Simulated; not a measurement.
# Cd4As6La2, r2SCAN: a self-consistent calculation at fixed positions

Program: an electronic-structure code (development build), plane waves with its own PAW datasets. The cell is a known structure type with other elements put in, at an estimated volume. It was generated, and needn't be a real material.

## Input

Lengths are in Å, energies in eV and positions fractional. Keys for the starting density, mixing and convergence are left out.

```yaml
crystal:
  lattice:
    - [4.140587, 4.70126, 0.0]
    - [4.140587, -4.70126, 0.0]
    - [1.564108, 0.0, -7.827608]
  atoms:
    - { symbol: Cd, position: [0.153, 0.847, 0.0] }
    - { symbol: Cd, position: [0.847, 0.153, 0.5] }
    - { symbol: Cd, position: [0.644, 0.36, 0.914] }
    - { symbol: Cd, position: [0.36, 0.644, 0.414] }
    - { symbol: As, position: [0.168, 0.074, 0.683] }
    - { symbol: As, position: [0.074, 0.168, 0.183] }
    - { symbol: As, position: [0.032, 0.452, 0.961] }
    - { symbol: As, position: [0.452, 0.032, 0.461] }
    - { symbol: As, position: [0.417, 0.323, 0.243] }
    - { symbol: As, position: [0.323, 0.417, 0.743] }
    - { symbol: La, position: [0.623, 0.883, 0.96] }
    - { symbol: La, position: [0.883, 0.623, 0.46] }
kpoints:
  mp_grid: { grid: [3, 3, 3], shift: [0.5, 0.5, 0.5] }
magnetization:
  spin_polarized: false
scf:
  occupations: { method: fermi_dirac }
  lower_state_search: "off"
hamiltonian:
  pseudopotentials: { kind: paw }
  xc: r2scan
basis:
  ecutwfc: 500
```

## Result

- Free energy: -74787.6636 eV per cell, -6232.3053 eV per atom (its zero depends on the PAW datasets)
- Energy extrapolated to zero smearing: -74787.5334 eV per cell
- Valence electrons: 192
- k-points at the start of the run: 10
- Spin: not polarised

Electrons near each atom are the smooth valence density's integral over a sphere (radii in Å: Cd 1.40, As 1.40, La 1.40). The spheres may overlap, only waves up to 11 Å⁻¹ are summed, and the values aren't ionic charges.

| Atom | Electrons |
|---|---|
| Cd 1 | 18.94 |
| Cd 2 | 18.94 |
| Cd 3 | 18.95 |
| Cd 4 | 18.95 |
| As 5 | 14.17 |
| As 6 | 14.17 |
| As 7 | 14.23 |
| As 8 | 14.23 |
| As 9 | 14.18 |
| As 10 | 14.18 |
| La 11 | 8.19 |
| La 12 | 8.19 |

Long-wave Fourier components of the smooth valence density, as its integral over the cell times exp(-iG·r), in electrons:

| h k l | d, Å | Re | Im |
|---|---|---|---|
| 0 1 0 | 6.146 | -0.41 | -31.6 |
| 1 0 0 | 6.146 | -0.41 | -31.6 |
| 0 1 1 | 5.225 | -11.7 | -2.84 |
| 1 0 1 | 5.225 | 11.7 | 2.84 |
| 0 1 -1 | 4.519 | -19.8 | 5.64 |
| 1 0 -1 | 4.519 | 19.8 | -5.64 |
| 1 1 0 | 4.060 | 28.0 | -2.78 |
| 1 -1 1 | 4.030 | 9.12 | -29.1 |
| 1 -1 -1 | 4.030 | -9.12 | -29.1 |
| 0 0 2 | 3.914 | 37.9 | 24.6 |
| 0 1 2 | 3.548 | -0.42 | 0.00 |
| 1 0 2 | 3.548 | -0.42 | 0.00 |
| 1 1 2 | 3.142 | 3.53 | 1.26 |
| 0 1 -2 | 3.099 | 23.8 | 48.4 |

This state isn't known to be the ground state.
